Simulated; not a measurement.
# Ni2Se2, revPBE: a self-consistent calculation at fixed positions

Program: an electronic-structure code (development build), plane waves with its own PAW datasets. The cell is a known structure type with other elements put in, at an estimated volume. It was generated, and needn't be a real material.

## Input

Lengths are in Å, energies in eV and positions fractional. Keys for the starting density, mixing and convergence are left out.

```yaml
crystal:
  lattice:
    - [3.713645, 0.0, 0.0]
    - [0.0, 3.713645, 0.0]
    - [0.0, 0.0, 5.442734]
  atoms:
    - { symbol: Ni, position: [0.0, 0.0, 0.0], spin: 1.25, spin_axis: [0.16118, -0.59515, -0.78728] }
    - { symbol: Ni, position: [0.5, 0.5, 0.0], spin: 1.25, spin_axis: [-0.33479, 0.93212, -0.13809] }
    - { symbol: Se, position: [0.0, 0.5, 0.26] }
    - { symbol: Se, position: [0.5, 0.0, 0.74] }
kpoints:
  mp_grid: { grid: [5, 5, 4], shift: [0.5, 0.5, 0.0] }
magnetization:
  noncollinear: true
  spin_orbit: false
scf:
  occupations: { method: cold, width: 0.2038 }
hamiltonian:
  pseudopotentials: { kind: paw }
  xc: revpbe
basis:
  ecutwfc: 420
```

## Result

The moments were held by a constraint that the input above leaves out: spin_locking {"lock_directions": true}.

- Free energy: -22634.1596 eV per cell, -5658.5399 eV per atom (its zero depends on the PAW datasets)
- Energy extrapolated to zero smearing: -22634.1571 eV per cell
- Valence electrons: 68
- k-points at the start of the run: 18
- Spin: spinor wavefunctions, with every site's spin moment under 0.01 μB

Electrons near each atom are the smooth valence density's integral over a sphere (radii in Å: Ni 1.38, Se 1.40). The spheres may overlap, only waves up to 11 Å⁻¹ are summed, and the values aren't ionic charges.

| Atom | Electrons |
|---|---|
| Ni 1 | 17.96 |
| Ni 2 | 17.96 |
| Se 3 | 15.15 |
| Se 4 | 15.15 |

Long-wave Fourier components of the smooth valence density, as its integral over the cell times exp(-iG·r), in electrons:

| h k l | d, Å | Re | Im |
|---|---|---|---|
| 0 0 1 | 5.443 | 30.9 | 0.00 |
| 0 1 1 | 3.068 | 0.00 | 21.9 |
| 0 1 -1 | 3.068 | 0.00 | -21.9 |
| 1 0 1 | 3.068 | 0.00 | -21.9 |
| 1 0 -1 | 3.068 | 0.00 | 21.9 |
| 0 0 2 | 2.721 | 5.73 | 0.00 |
| 1 1 0 | 2.626 | 5.54 | 0.00 |
| 1 -1 0 | 2.626 | 5.54 | 0.00 |
| 1 1 1 | 2.365 | 24.9 | 0.00 |
| 1 1 -1 | 2.365 | 24.9 | 0.00 |
| 1 -1 1 | 2.365 | 24.9 | 0.00 |
| 1 -1 -1 | 2.365 | 24.9 | 0.00 |
| 0 1 2 | 2.195 | 0.00 | -2.06 |
| 0 1 -2 | 2.195 | 0.00 | 2.06 |
